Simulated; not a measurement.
# NaRb3Be2F7, a composed functional: a self-consistent calculation at fixed positions

Program: an electronic-structure code (development build), plane waves with its own PAW datasets. The cell is a crystal's, with a point defect. It was generated, and needn't be a real material.

## Input

Lengths are in Å, energies in eV and positions fractional. Keys for the starting density, mixing and convergence are left out.

```yaml
crystal:
  lattice:
    - [5.97746, -0.047656, 0.024895]
    - [-3.030001, 5.397239, -0.116217]
    - [0.032404, -0.155966, 7.533853]
  atoms:
    - { symbol: Na, position: [0.99937, 0.997136, 0.997876] }
    - { symbol: Rb, position: [0.001327, 0.001723, 0.502937] }
    - { symbol: Rb, position: [0.332312, 0.672608, 0.149376] }
    - { symbol: Rb, position: [0.671287, 0.342899, 0.856551] }
    - { symbol: Be, position: [0.334625, 0.662391, 0.741801] }
    - { symbol: Be, position: [0.660082, 0.33325, 0.261559] }
    - { symbol: F, position: [0.330187, 0.662603, 0.545341] }
    - { symbol: F, position: [0.669655, 0.331329, 0.459598] }
    - { symbol: F, position: [0.190297, 0.820359, 0.832377] }
    - { symbol: F, position: [0.189553, 0.383796, 0.824938] }
    - { symbol: F, position: [0.622914, 0.81876, 0.825358] }
    - { symbol: F, position: [0.380743, 0.186773, 0.175216] }
    - { symbol: F, position: [0.809644, 0.626905, 0.173737] }
kpoints:
  mp_grid: { grid: [4, 4, 3], shift: [0.0, 0.0, 0.0] }
magnetization:
  spin_polarized: false
scf:
  occupations: { method: gaussian, width: 0.0857 }
  lower_state_search: "off"
hamiltonian:
  pseudopotentials: { kind: paw }
  xc: { exchange: { rpw86: 0.18, rpbe: 0.82 }, correlation: pbe }
basis:
  ecutwfc: 420
```

## Result

- Free energy: -17211.4996 eV per cell, -1323.9615 eV per atom (its zero depends on the PAW datasets)
- Energy extrapolated to zero smearing: -17211.4951 eV per cell
- Valence electrons: 89
- k-points at the start of the run: 26
- Spin: not polarised

Electrons near each atom are the smooth valence density's integral over a sphere (radii in Å: Na 1.40, Rb 1.40, Be 1.31, F 0.96). The spheres may overlap, only waves up to 11 Å⁻¹ are summed, and the values aren't ionic charges.

| Atom | Electrons |
|---|---|
| Na 1 | 8.30 |
| Rb 2 | 7.44 |
| Rb 3 | 7.48 |
| Rb 4 | 7.48 |
| Be 5 | 4.87 |
| Be 6 | 4.13 |
| F 7 | 6.77 |
| F 8 | 6.75 |
| F 9 | 6.74 |
| F 10 | 6.74 |
| F 11 | 6.76 |
| F 12 | 6.75 |
| F 13 | 6.72 |

Long-wave Fourier components of the smooth valence density, as its integral over the cell times exp(-iG·r), in electrons:

| h k l | d, Å | Re | Im |
|---|---|---|---|
| 0 0 1 | 7.529 | 12.5 | 6.17 |
| 0 1 0 | 5.370 | -1.55 | 6.42 |
| 1 -1 0 | 5.257 | 4.71 | -4.71 |
| 1 0 0 | 5.189 | -1.78 | -5.90 |
| 0 1 -1 | 4.457 | 7.56 | 1.44 |
| 1 -1 1 | 4.365 | -7.13 | -6.29 |
| 1 0 -1 | 4.297 | -0.95 | -4.93 |
| 0 1 1 | 4.292 | -0.30 | 5.30 |
| 1 -1 -1 | 4.258 | 19.6 | 0.92 |
| 1 0 1 | 4.248 | 7.49 | -0.15 |
| 0 0 2 | 3.765 | 1.35 | 4.96 |
| 0 1 -2 | 3.142 | 2.74 | -5.03 |
| 1 -1 2 | 3.100 | 3.89 | -1.81 |
| 1 -2 0 | 3.092 | 27.5 | 1.37 |

This state isn't known to be the ground state.
